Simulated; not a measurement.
# LiOsZr2F11, a composed functional: a self-consistent calculation at fixed positions

Program: an electronic-structure code (development build), plane waves with its own PAW datasets. The cell is a known structure type with other elements put in, at an estimated volume. It was generated, and needn't be a real material.

## Input

Lengths are in Å, energies in eV and positions fractional. Keys for the starting density, mixing and convergence are left out.

```yaml
crystal:
  lattice:
    - [4.419482, 3.278497, 0.0]
    - [4.419482, -3.278497, 0.0]
    - [3.336231, 0.0, -6.786091]
  atoms:
    - { symbol: Li, position: [0.0, 0.0, 0.0] }
    - { symbol: Os, position: [0.0, 0.0, 0.5] }
    - { symbol: Zr, position: [0.50534, 0.50534, 0.76385] }
    - { symbol: Zr, position: [0.49466, 0.49466, 0.23615] }
    - { symbol: F, position: [0.5, 0.5, 0.5] }
    - { symbol: F, position: [0.3293, 0.6707, 0.0] }
    - { symbol: F, position: [0.6707, 0.3293, 0.0] }
    - { symbol: F, position: [0.2472, 0.2472, 0.3502] }
    - { symbol: F, position: [0.7528, 0.7528, 0.6498] }
    - { symbol: F, position: [0.267, 0.267, 0.8911] }
    - { symbol: F, position: [0.733, 0.733, 0.1089] }
    - { symbol: F, position: [0.222, 0.8098, 0.6862] }
    - { symbol: F, position: [0.1902, 0.778, 0.3138] }
    - { symbol: F, position: [0.778, 0.1902, 0.3138] }
    - { symbol: F, position: [0.8098, 0.222, 0.6862] }
kpoints:
  mp_grid: { grid: [4, 4, 3], shift: [0.5, 0.5, 0.5] }
magnetization:
  spin_polarized: false
scf:
  occupations: { method: fermi_dirac }
  lower_state_search: "off"
hamiltonian:
  pseudopotentials: { kind: paw }
  xc:
    exchange: { pbe: { weight: 1.0, kappa: 1.069, mu: 0.1646 } }
    correlation: lda
basis:
  ecutwfc: 420
```

## Result

- Free energy: -28946.8705 eV per cell, -1929.7914 eV per atom (its zero depends on the PAW datasets)
- Energy extrapolated to zero smearing: -28946.8696 eV per cell
- Valence electrons: 120
- k-points at the start of the run: 16
- Spin: not polarised

Electrons near each atom are the smooth valence density's integral over a sphere (radii in Å: Li 1.40, Os 1.40, Zr 1.40, F 0.96). The spheres may overlap, only waves up to 11 Å⁻¹ are summed, and the values aren't ionic charges.

| Atom | Electrons |
|---|---|
| Li 1 | 2.61 |
| Os 2 | 15.39 |
| Zr 3 | 10.83 |
| Zr 4 | 10.83 |
| F 5 | 6.84 |
| F 6 | 6.82 |
| F 7 | 6.82 |
| F 8 | 6.84 |
| F 9 | 6.84 |
| F 10 | 6.79 |
| F 11 | 6.79 |
| F 12 | 6.82 |
| F 13 | 6.82 |
| F 14 | 6.82 |
| F 15 | 6.82 |

Long-wave Fourier components of the smooth valence density, as its integral over the cell times exp(-iG·r), in electrons:

| h k l | d, Å | Re | Im |
|---|---|---|---|
| 0 0 1 | 6.786 | -11.0 | 0.00 |
| 0 1 0 | 5.054 | -9.20 | 0.00 |
| 1 0 0 | 5.054 | -9.20 | 0.00 |
| 0 1 1 | 4.742 | -17.5 | 0.00 |
| 1 0 1 | 4.742 | -17.5 | 0.00 |
| 1 1 1 | 4.364 | -10.3 | 0.00 |
| 1 1 0 | 3.966 | 46.4 | 0.00 |
| 0 1 -1 | 3.598 | -11.2 | 0.00 |
| 1 0 -1 | 3.598 | -11.2 | 0.00 |
| 1 1 2 | 3.433 | -3.26 | 0.00 |
| 0 0 2 | 3.393 | -0.83 | 0.00 |
| 1 -1 0 | 3.279 | 27.3 | 0.00 |
| 0 1 2 | 3.275 | 30.1 | 0.00 |
| 1 0 2 | 3.275 | 30.1 | 0.00 |

This state isn't known to be the ground state.
